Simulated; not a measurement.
# Pb2Li6, PBE: a self-consistent calculation at fixed positions

Program: an electronic-structure code (development build), plane waves with its own PAW datasets. The cell is a known structure type with other elements put in, at an estimated volume. It was generated, and needn't be a real material.

## Input

Lengths are in Å, energies in eV and positions fractional. Keys for the starting density, mixing and convergence are left out.

```yaml
crystal:
  lattice:
    - [5.016518, 0.0, 0.0]
    - [0.0, 5.016518, 0.0]
    - [0.0, 0.0, 5.016518]
  atoms:
    - { symbol: Pb, position: [0.0, 0.0, 0.0] }
    - { symbol: Pb, position: [0.5, 0.5, 0.5] }
    - { symbol: Li, position: [0.25, 0.0, 0.5] }
    - { symbol: Li, position: [0.5, 0.75, 0.0] }
    - { symbol: Li, position: [0.75, 0.0, 0.5] }
    - { symbol: Li, position: [0.5, 0.25, 0.0] }
    - { symbol: Li, position: [0.0, 0.5, 0.75] }
    - { symbol: Li, position: [0.0, 0.5, 0.25] }
kpoints:
  mp_grid: { grid: [4, 4, 4], shift: [0.0, 0.0, 0.0] }
magnetization:
  spin_polarized: false
scf:
  occupations: { method: cold, width: 0.0435 }
  lower_state_search: "off"
hamiltonian:
  pseudopotentials: { kind: paw }
  xc: pbe
basis:
  ecutwfc: 420
```

## Result

- Free energy: -25042.5863 eV per cell, -3130.3233 eV per atom (its zero depends on the PAW datasets)
- Energy extrapolated to zero smearing: -25042.5858 eV per cell
- Valence electrons: 46
- k-points at the start of the run: 10
- Spin: not polarised

Electrons near each atom are the smooth valence density's integral over a sphere (radii in Å: Pb 1.40, Li 1.40). The spheres may overlap, only waves up to 11 Å⁻¹ are summed, and the values aren't ionic charges.

| Atom | Electrons |
|---|---|
| Pb 1 | 12.22 |
| Pb 2 | 12.22 |
| Li 3 | 2.87 |
| Li 4 | 2.87 |
| Li 5 | 2.87 |
| Li 6 | 2.87 |
| Li 7 | 2.87 |
| Li 8 | 2.87 |

Long-wave Fourier components of the smooth valence density, as its integral over the cell times exp(-iG·r), in electrons:

| h k l | d, Å | Re | Im |
|---|---|---|---|
| 0 1 1 | 3.547 | 13.5 | 0.00 |
| 0 1 -1 | 3.547 | 13.5 | 0.00 |
| 1 0 1 | 3.547 | 13.5 | 0.00 |
| 1 0 -1 | 3.547 | 13.5 | 0.00 |
| 1 1 0 | 3.547 | 13.5 | 0.00 |
| 1 -1 0 | 3.547 | 13.5 | 0.00 |
| 0 0 2 | 2.508 | 15.2 | 0.00 |
| 0 2 0 | 2.508 | 15.2 | 0.00 |
| 2 0 0 | 2.508 | 15.2 | 0.00 |
| 0 1 2 | 2.244 | 6.32 | 0.00 |
| 0 1 -2 | 2.244 | 6.32 | 0.00 |
| 0 2 1 | 2.244 | -6.32 | 0.00 |
| 0 2 -1 | 2.244 | -6.32 | 0.00 |
| 1 0 2 | 2.244 | -6.32 | 0.00 |

This state isn't known to be the ground state.
